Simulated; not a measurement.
# Zr2Au, PBE: a self-consistent calculation at fixed positions

Program: an electronic-structure code (development build), plane waves with its own PAW datasets. The cell is a known structure type with other elements put in, at an estimated volume. It was generated, and needn't be a real material.

## Input

Lengths are in Å, energies in eV and positions fractional. Keys for the starting density, mixing and convergence are left out.

```yaml
crystal:
  lattice:
    - [0.0, 3.421317, 0.0]
    - [3.421317, 0.0, 0.0]
    - [1.710659, 1.710659, -5.631431]
  atoms:
    - { symbol: Zr, position: [0.3446, 0.3446, 0.3108] }
    - { symbol: Zr, position: [0.6554, 0.6554, 0.6892] }
    - { symbol: Au, position: [0.0, 0.0, 0.0] }
kpoints:
  mp_grid: { grid: [6, 6, 3], shift: [0.0, 0.0, 0.5] }
magnetization:
  spin_polarized: false
scf:
  occupations: { method: fermi_dirac, width: 0.0115 }
  lower_state_search: "off"
hamiltonian:
  pseudopotentials: { kind: paw }
  xc: pbe
basis:
  ecutwfc: 420
```

## Result

- Free energy: -21518.1907 eV per cell, -7172.7302 eV per atom (its zero depends on the PAW datasets)
- Energy extrapolated to zero smearing: -21518.1903 eV per cell
- Valence electrons: 43
- k-points at the start of the run: 34
- Spin: not polarised

Electrons near each atom are the smooth valence density's integral over a sphere (radii in Å: Zr 1.40, Au 1.40). The spheres may overlap, only waves up to 11 Å⁻¹ are summed, and the values aren't ionic charges.

| Atom | Electrons |
|---|---|
| Zr 1 | 9.93 |
| Zr 2 | 9.93 |
| Au 3 | 17.95 |

Long-wave Fourier components of the smooth valence density, as its integral over the cell times exp(-iG·r), in electrons:

| h k l | d, Å | Re | Im |
|---|---|---|---|
| 0 0 1 | 5.631 | 9.21 | 0.00 |
| 0 1 0 | 3.274 | 5.37 | 0.00 |
| 0 1 1 | 3.274 | 5.37 | 0.00 |
| 1 0 0 | 3.274 | 5.37 | 0.00 |
| 1 0 1 | 3.274 | 5.37 | 0.00 |
| 0 0 2 | 2.816 | 3.28 | 0.00 |
| 0 1 2 | 2.529 | 18.9 | 0.00 |
| 0 1 -1 | 2.529 | 18.9 | 0.00 |
| 1 0 2 | 2.529 | 18.9 | 0.00 |
| 1 0 -1 | 2.529 | 18.9 | 0.00 |
| 1 1 1 | 2.419 | 18.0 | 0.00 |
| 1 -1 0 | 2.419 | 18.0 | 0.00 |
| 1 1 0 | 2.223 | 5.46 | 0.00 |
| 1 1 2 | 2.223 | 5.45 | 0.00 |

This state isn't known to be the ground state.
